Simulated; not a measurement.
# Sr2H2I2, PBE: a self-consistent calculation at fixed positions

Program: an electronic-structure code (development build), plane waves with its own PAW datasets. The cell matches entry 9009184 of the Crystallography Open Database, at 0.984 times its volume per atom.

## Input

Lengths are in Å, energies in eV and positions fractional. Keys for the starting density, mixing and convergence are left out.

```yaml
crystal:
  lattice:
    - [4.34703128, 0.0, 0.0]
    - [0.0, 4.34703128, 0.0]
    - [0.0, 0.0, 8.40366377]
  atoms:
    - { symbol: Sr, position: [0.0, 0.5, 0.2] }
    - { symbol: Sr, position: [0.5, 0.0, 0.8] }
    - { symbol: H, position: [0.0, 0.0, 0.0] }
    - { symbol: H, position: [0.5, 0.5, 0.0] }
    - { symbol: I, position: [0.0, 0.5, 0.7] }
    - { symbol: I, position: [0.5, 0.0, 0.3] }
kpoints:
  mp_grid: { grid: [4, 4, 2], shift: [0.0, 0.0, 0.0] }
magnetization:
  spin_polarized: false
scf:
  occupations: { method: cold, width: 0.0213 }
  lower_state_search: "off"
hamiltonian:
  pseudopotentials: { kind: paw }
  xc: pbe
basis:
  ecutwfc: 420
```

## Result

- Free energy: -22151.9498 eV per cell, -3691.9916 eV per atom (its zero depends on the PAW datasets)
- Energy extrapolated to zero smearing: -22151.9498 eV per cell
- Valence electrons: 56
- k-points at the start of the run: 12
- Spin: not polarised

Electrons near each atom are the smooth valence density's integral over a sphere (radii in Å: Sr 1.40, H 0.66, I 1.40). The spheres may overlap, only waves up to 11 Å⁻¹ are summed, and the values aren't ionic charges.

| Atom | Electrons |
|---|---|
| Sr 1 | 8.01 |
| Sr 2 | 8.01 |
| H 3 | 0.61 |
| H 4 | 0.61 |
| I 5 | 15.21 |
| I 6 | 15.21 |

Long-wave Fourier components of the smooth valence density, as its integral over the cell times exp(-iG·r), in electrons:

| h k l | d, Å | Re | Im |
|---|---|---|---|
| 0 0 1 | 8.404 | -2.21 | 0.00 |
| 0 0 2 | 4.202 | -28.9 | 0.00 |
| 0 1 1 | 3.861 | 0.00 | -12.0 |
| 0 1 -1 | 3.861 | 0.00 | 12.0 |
| 1 0 1 | 3.861 | 0.00 | 12.0 |
| 1 0 -1 | 3.861 | 0.00 | -12.0 |
| 1 1 0 | 3.074 | -28.5 | 0.00 |
| 1 -1 0 | 3.074 | -28.5 | 0.00 |
| 0 1 2 | 3.021 | 0.00 | 17.5 |
| 0 1 -2 | 3.021 | 0.00 | -17.5 |
| 1 0 2 | 3.021 | 0.00 | -17.5 |
| 1 0 -2 | 3.021 | 0.00 | 17.5 |
| 1 1 1 | 2.887 | 4.88 | 0.00 |
| 1 1 -1 | 2.887 | 4.88 | 0.00 |

This state isn't known to be the ground state.
